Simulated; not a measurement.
# Be2Mo2PrC, r2SCAN: a self-consistent calculation at fixed positions

Program: an electronic-structure code (development build), plane waves with its own PAW datasets. The cell is a known structure type with other elements put in, at an estimated volume. It was generated, and needn't be a real material.

## Input

Lengths are in Å, energies in eV and positions fractional. Keys for the starting density, mixing and convergence are left out.

```yaml
crystal:
  lattice:
    - [4.047011, 0.0, 0.0]
    - [0.0, 4.047011, 0.0]
    - [0.0, 0.0, 5.195068]
  atoms:
    - { symbol: Be, position: [0.5, 0.5, 0.2788] }
    - { symbol: Be, position: [0.5, 0.5, 0.7212] }
    - { symbol: Mo, position: [0.0, 0.5, 0.0] }
    - { symbol: Mo, position: [0.5, 0.0, 0.0] }
    - { symbol: Pr, position: [0.0, 0.0, 0.5] }
    - { symbol: C, position: [0.0, 0.0, 0.0] }
kpoints:
  mp_grid: { grid: [5, 5, 4], shift: [0.0, 0.0, 0.5] }
magnetization:
  spin_polarized: false
scf:
  occupations: { method: fermi_dirac }
  lower_state_search: standard
hamiltonian:
  pseudopotentials: { kind: paw }
  xc: r2scan
basis:
  ecutwfc: 500
```

## Result

- Free energy: -17321.3271 eV per cell, -2886.8878 eV per atom (its zero depends on the PAW datasets)
- Energy extrapolated to zero smearing: -17321.1655 eV per cell
- Valence electrons: 49
- k-points at the start of the run: 12
- Spin: not polarised

Electrons near each atom are the smooth valence density's integral over a sphere (radii in Å: Be 1.31, Mo 1.40, Pr 1.40, C 1.06). The spheres may overlap, only waves up to 11 Å⁻¹ are summed, and the values aren't ionic charges.

| Atom | Electrons |
|---|---|
| Be 1 | 2.10 |
| Be 2 | 2.10 |
| Mo 3 | 13.09 |
| Mo 4 | 13.09 |
| Pr 5 | 10.44 |
| C 6 | 4.25 |

Long-wave Fourier components of the smooth valence density, as its integral over the cell times exp(-iG·r), in electrons:

| h k l | d, Å | Re | Im |
|---|---|---|---|
| 0 0 1 | 5.195 | 16.0 | 0.00 |
| 0 1 0 | 4.047 | 8.73 | 0.00 |
| 1 0 0 | 4.047 | 8.73 | 0.00 |
| 0 1 1 | 3.193 | -3.28 | 0.00 |
| 0 1 -1 | 3.193 | -3.28 | 0.00 |
| 1 0 1 | 3.193 | -3.28 | 0.00 |
| 1 0 -1 | 3.193 | -3.28 | 0.00 |
| 1 1 0 | 2.862 | -6.15 | 0.00 |
| 1 -1 0 | 2.862 | -6.15 | 0.00 |
| 0 0 2 | 2.598 | 18.5 | 0.00 |
| 1 1 1 | 2.506 | -14.6 | 0.00 |
| 1 1 -1 | 2.506 | -14.6 | 0.00 |
| 1 -1 1 | 2.506 | -14.6 | 0.00 |
| 1 -1 -1 | 2.506 | -14.6 | 0.00 |

This state isn't known to be the ground state.
